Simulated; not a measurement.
# H6Pd6Ru2, r2SCAN: a self-consistent calculation at fixed positions

Program: an electronic-structure code (development build), plane waves with its own PAW datasets. The cell is a known structure type with other elements put in, then strained and with its atoms displaced. It was generated, and needn't be a real material.

## Input

Lengths are in Å, energies in eV and positions fractional. Keys for the starting density, mixing and convergence are left out.

```yaml
crystal:
  lattice:
    - [6.352076, -0.0322, 0.008897]
    - [-0.014981, 2.997853, -0.012535]
    - [-0.494935, -0.033401, 8.557767]
  atoms:
    - { symbol: H, position: [0.095402, 0.248709, 0.892557] }
    - { symbol: H, position: [0.90743, 0.751562, 0.106283] }
    - { symbol: H, position: [0.12, 0.248575, 0.335826] }
    - { symbol: H, position: [0.881417, 0.743481, 0.664313] }
    - { symbol: H, position: [0.325388, 0.730868, 0.123142] }
    - { symbol: H, position: [0.687684, 0.252166, 0.876084] }
    - { symbol: Pd, position: [0.387513, 0.756662, 0.863635] }
    - { symbol: Pd, position: [0.612649, 0.24894, 0.140493] }
    - { symbol: Pd, position: [0.373864, 0.742801, 0.385222] }
    - { symbol: Pd, position: [0.630056, 0.243891, 0.620171] }
    - { symbol: Pd, position: [0.134858, 0.247025, 0.613319] }
    - { symbol: Pd, position: [0.858698, 0.730537, 0.38356] }
    - { symbol: Ru, position: [0.115478, 0.251205, 0.128131] }
    - { symbol: Ru, position: [0.885254, 0.752816, 0.871384] }
kpoints:
  mp_grid: { grid: [3, 6, 2], shift: [0.0, 0.0, 0.5] }
magnetization:
  spin_polarized: false
scf:
  occupations: { method: fermi_dirac, width: 0.018 }
  lower_state_search: "off"
hamiltonian:
  pseudopotentials: { kind: paw }
  xc: r2scan
basis:
  ecutwfc: 500
```

## Result

- Free energy: -53787.6502 eV per cell, -3841.9750 eV per atom (its zero depends on the PAW datasets)
- Energy extrapolated to zero smearing: -53787.6416 eV per cell
- Valence electrons: 146
- k-points at the start of the run: 18
- Spin: not polarised

Electrons near each atom are the smooth valence density's integral over a sphere (radii in Å: H 0.66, Pd 1.40, Ru 1.40). The spheres may overlap, only waves up to 11 Å⁻¹ are summed, and the values aren't ionic charges.

| Atom | Electrons |
|---|---|
| H 1 | 0.60 |
| H 2 | 0.60 |
| H 3 | 0.61 |
| H 4 | 0.61 |
| H 5 | 0.58 |
| H 6 | 0.59 |
| Pd 7 | 17.02 |
| Pd 8 | 17.03 |
| Pd 9 | 17.07 |
| Pd 10 | 17.08 |
| Pd 11 | 17.06 |
| Pd 12 | 17.06 |
| Ru 13 | 14.97 |
| Ru 14 | 15.00 |

Long-wave Fourier components of the smooth valence density, as its integral over the cell times exp(-iG·r), in electrons:

| h k l | d, Å | Re | Im |
|---|---|---|---|
| 0 0 1 | 8.558 | -6.23 | -0.07 |
| 1 0 0 | 6.342 | -2.96 | 0.68 |
| 1 0 -1 | 5.239 | -2.22 | -0.69 |
| 1 0 1 | 4.963 | 1.21 | 0.05 |
| 0 0 2 | 4.279 | 0.10 | 0.11 |
| 1 0 -2 | 3.644 | 1.40 | -0.90 |
| 1 0 2 | 3.458 | 4.27 | -1.97 |
| 2 0 0 | 3.171 | 1.12 | -0.10 |
| 2 0 -1 | 3.030 | 7.61 | -0.01 |
| 0 1 0 | 2.998 | -0.73 | -0.10 |
| 2 0 1 | 2.920 | 6.89 | 0.45 |
| 0 0 3 | 2.853 | -7.16 | 0.37 |
| 0 1 -1 | 2.837 | 1.33 | -2.01 |
| 0 1 1 | 2.822 | 1.27 | 2.30 |

This state isn't known to be the ground state.
